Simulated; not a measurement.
# Al11I4Br, r2SCAN: a self-consistent calculation at fixed positions

Program: an electronic-structure code (development build), plane waves with its own PAW datasets. The cell is a crystal's, with a point defect. It was generated, and needn't be a real material.

## Input

Lengths are in Å, energies in eV and positions fractional. Keys for the starting density, mixing and convergence are left out.

```yaml
crystal:
  lattice:
    - [6.051963, 0.003498, -0.106171]
    - [-2.738022, 10.364175, 0.161414]
    - [-1.193825, -0.162322, 6.087168]
  atoms:
    - { symbol: Al, position: [0.721257, 0.372101, 0.183162] }
    - { symbol: Al, position: [0.278129, 0.63001, 0.810203] }
    - { symbol: Al, position: [0.993593, 3.3e-05, 0.004263] }
    - { symbol: Al, position: [0.898069, 0.12475, 0.485919] }
    - { symbol: Al, position: [0.111839, 0.876938, 0.519894] }
    - { symbol: I, position: [0.853044, 0.399443, 0.699048] }
    - { symbol: I, position: [0.13694, 0.59987, 0.303359] }
    - { symbol: Al, position: [0.178975, 0.322316, 0.0591] }
    - { symbol: Al, position: [0.829402, 0.679625, 0.946956] }
    - { symbol: Al, position: [0.538669, 0.128709, 0.845523] }
    - { symbol: Al, position: [0.466013, 0.874823, 0.152732] }
    - { symbol: I, position: [0.383312, 0.133395, 0.325733] }
    - { symbol: I, position: [0.614477, 0.864102, 0.663329] }
    - { symbol: Al, position: [0.324293, 0.368787, 0.572954] }
    - { symbol: Al, position: [0.669601, 0.627091, 0.42204] }
    - { symbol: Br, position: [0.449498, 0.459414, 0.278265] }
kpoints:
  mp_grid: { grid: [3, 2, 3], shift: [0.0, 0.0, 0.5] }
magnetization:
  spin_polarized: false
scf:
  occupations: { method: fermi_dirac }
  lower_state_search: "off"
hamiltonian:
  pseudopotentials: { kind: paw }
  xc: r2scan
total_charge: 2
basis:
  ecutwfc: 500
```

## Result

- Free energy: -38849.2590 eV per cell, -2428.0787 eV per atom (its zero depends on the PAW datasets)
- Energy extrapolated to zero smearing: -38849.1678 eV per cell
- Valence electrons: 106
- k-points at the start of the run: 10
- Spin: not polarised

Electrons near each atom are the smooth valence density's integral over a sphere (radii in Å: Al 1.40, I 1.40, Br 1.40). The spheres may overlap, only waves up to 11 Å⁻¹ are summed, and the values aren't ionic charges.

| Atom | Electrons |
|---|---|
| Al 1 | 1.96 |
| Al 2 | 1.65 |
| Al 3 | 1.65 |
| Al 4 | 1.58 |
| Al 5 | 1.59 |
| I 6 | 15.07 |
| I 7 | 15.15 |
| Al 8 | 2.09 |
| Al 9 | 1.66 |
| Al 10 | 1.57 |
| Al 11 | 1.58 |
| I 12 | 15.09 |
| I 13 | 15.09 |
| Al 14 | 1.99 |
| Al 15 | 2.25 |
| Br 16 | 6.87 |

Long-wave Fourier components of the smooth valence density, as its integral over the cell times exp(-iG·r), in electrons:

| h k l | d, Å | Re | Im |
|---|---|---|---|
| 0 1 0 | 10.365 | -10.4 | -1.58 |
| 0 0 1 | 6.067 | -22.6 | -5.84 |
| 1 0 0 | 5.726 | -8.00 | -1.24 |
| 1 -1 0 | 5.654 | -19.4 | -0.44 |
| 0 1 -1 | 5.272 | 3.95 | -4.97 |
| 0 1 1 | 5.200 | -4.73 | 3.77 |
| 0 2 0 | 5.183 | 8.64 | 2.47 |
| 1 0 -1 | 4.674 | 38.8 | -4.04 |
| 1 -1 -1 | 4.610 | 22.0 | 3.82 |
| 1 1 0 | 4.549 | -22.2 | 2.02 |
| 1 -2 0 | 4.441 | 36.2 | 1.52 |
| 1 1 -1 | 3.981 | -15.0 | 1.94 |
| 0 2 -1 | 3.971 | 36.5 | 3.04 |
| 0 2 1 | 3.910 | -39.9 | -4.63 |

This state isn't known to be the ground state.
